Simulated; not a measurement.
# PtCu3, PBE: a self-consistent calculation at fixed positions

Program: an electronic-structure code (development build), plane waves with its own PAW datasets. The cell matches entry 5910117 of the Crystallography Open Database, at 0.985 times its volume per atom.

## Input

Lengths are in Å, energies in eV and positions fractional. Keys for the starting density, mixing and convergence are left out.

```yaml
crystal:
  lattice:
    - [3.69073, 0.0, 0.0]
    - [0.0, 3.69073, 0.0]
    - [0.0, 0.0, 3.69073]
  atoms:
    - { symbol: Pt, position: [0.0, 0.0, 0.0] }
    - { symbol: Cu, position: [0.0, 0.5, 0.5] }
    - { symbol: Cu, position: [0.5, 0.0, 0.5] }
    - { symbol: Cu, position: [0.5, 0.5, 0.0] }
kpoints:
  mp_grid: { grid: [5, 5, 5], shift: [0.0, 0.0, 0.0] }
magnetization:
  spin_polarized: false
scf:
  occupations: { method: cold, width: 0.2556 }
  lower_state_search: "off"
hamiltonian:
  pseudopotentials: { kind: paw }
  xc: pbe
basis:
  ecutwfc: 420
```

## Result

- Free energy: -32399.0556 eV per cell, -8099.7639 eV per atom (its zero depends on the PAW datasets)
- Energy extrapolated to zero smearing: -32399.0570 eV per cell
- Valence electrons: 75
- k-points at the start of the run: 10
- Spin: not polarised

Electrons near each atom are the smooth valence density's integral over a sphere (radii in Å: Pt 1.40, Cu 1.40). The spheres may overlap, only waves up to 11 Å⁻¹ are summed, and the values aren't ionic charges.

| Atom | Electrons |
|---|---|
| Pt 1 | 17.16 |
| Cu 2 | 18.83 |
| Cu 3 | 18.83 |
| Cu 4 | 18.83 |

Long-wave Fourier components of the smooth valence density, as its integral over the cell times exp(-iG·r), in electrons:

| h k l | d, Å | Re | Im |
|---|---|---|---|
| 0 0 1 | 3.691 | -3.00 | 0.00 |
| 0 1 0 | 3.691 | -3.00 | 0.00 |
| 1 0 0 | 3.691 | -3.00 | 0.00 |
| 0 1 1 | 2.610 | -4.21 | 0.00 |
| 0 1 -1 | 2.610 | -4.21 | 0.00 |
| 1 0 1 | 2.610 | -4.21 | 0.00 |
| 1 0 -1 | 2.610 | -4.21 | 0.00 |
| 1 1 0 | 2.610 | -4.21 | 0.00 |
| 1 -1 0 | 2.610 | -4.21 | 0.00 |
| 1 1 1 | 2.131 | 42.8 | 0.00 |
| 1 1 -1 | 2.131 | 42.8 | 0.00 |
| 1 -1 1 | 2.131 | 42.8 | 0.00 |
| 1 -1 -1 | 2.131 | 42.8 | 0.00 |
| 0 0 2 | 1.845 | 37.3 | 0.00 |

This state isn't known to be the ground state.
